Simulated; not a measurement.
# F6Rb2KCr, r2SCAN: a self-consistent calculation at fixed positions

Program: an electronic-structure code (development build), plane waves with its own PAW datasets. The cell is disordered. It was generated, and needn't be a real material.

## Input

Lengths are in Å, energies in eV and positions fractional. Keys for the starting density, mixing and convergence are left out.

```yaml
crystal:
  lattice:
    - [6.033212, 0.340465, 0.905669]
    - [-0.499555, 6.527731, 0.463598]
    - [0.890214, -0.077896, 4.904158]
  atoms:
    - { symbol: F, position: [0.315524, 0.566254, 0.906611] }
    - { symbol: F, position: [0.839993, 0.941164, 0.677687] }
    - { symbol: F, position: [0.858872, 0.701772, 0.782704] }
    - { symbol: F, position: [0.017198, 0.561877, 0.047049] }
    - { symbol: F, position: [0.88267, 0.575723, 0.471834] }
    - { symbol: F, position: [0.23182, 0.417896, 0.685495] }
    - { symbol: Rb, position: [0.661472, 0.339954, 0.985343] }
    - { symbol: Rb, position: [0.564951, 0.829085, 0.373006] }
    - { symbol: K, position: [0.07646, 0.224001, 0.332193] }
    - { symbol: Cr, position: [0.107255, 0.883785, 0.909682] }
kpoints:
  mp_grid: { grid: [3, 3, 4], shift: [0.0, 0.5, 0.0] }
magnetization:
  spin_polarized: false
scf:
  occupations: { method: fermi_dirac, width: 0.0777 }
  lower_state_search: "off"
hamiltonian:
  pseudopotentials: { kind: paw }
  xc: r2scan
basis:
  ecutwfc: 500
```

## Result

- Free energy: -16326.5760 eV per cell, -1632.6576 eV per atom (its zero depends on the PAW datasets)
- Energy extrapolated to zero smearing: -16326.4746 eV per cell
- Valence electrons: 83
- k-points at the start of the run: 19
- Spin: not polarised

Electrons near each atom are the smooth valence density's integral over a sphere (radii in Å: F 0.96, Rb 1.40, K 1.40, Cr 1.40). The spheres may overlap, only waves up to 11 Å⁻¹ are summed, and the values aren't ionic charges.

| Atom | Electrons |
|---|---|
| F 1 | 6.68 |
| F 2 | 6.73 |
| F 3 | 6.69 |
| F 4 | 6.68 |
| F 5 | 6.62 |
| F 6 | 6.66 |
| Rb 7 | 7.48 |
| Rb 8 | 7.48 |
| K 9 | 7.89 |
| Cr 10 | 12.75 |

Long-wave Fourier components of the smooth valence density, as its integral over the cell times exp(-iG·r), in electrons:

| h k l | d, Å | Re | Im |
|---|---|---|---|
| 0 1 0 | 6.556 | -10.0 | 15.0 |
| 1 0 0 | 5.785 | 23.4 | -0.52 |
| 0 0 1 | 4.716 | 9.18 | 15.0 |
| 1 0 1 | 4.417 | 5.88 | -2.71 |
| 1 -1 0 | 4.389 | 5.50 | -2.07 |
| 1 1 0 | 4.288 | -4.96 | 9.96 |
| 0 1 1 | 3.914 | -14.2 | 3.30 |
| 0 1 -1 | 3.748 | 6.22 | 4.67 |
| 1 1 1 | 3.706 | 0.88 | 17.0 |
| 1 -1 1 | 3.622 | -2.52 | -5.37 |
| 0 2 0 | 3.278 | 5.27 | 8.81 |
| 1 0 -1 | 3.187 | 0.96 | -14.4 |
| 2 0 1 | 2.920 | -9.29 | -26.0 |
| 1 -1 -1 | 2.917 | -10.9 | -21.1 |

This state isn't known to be the ground state.
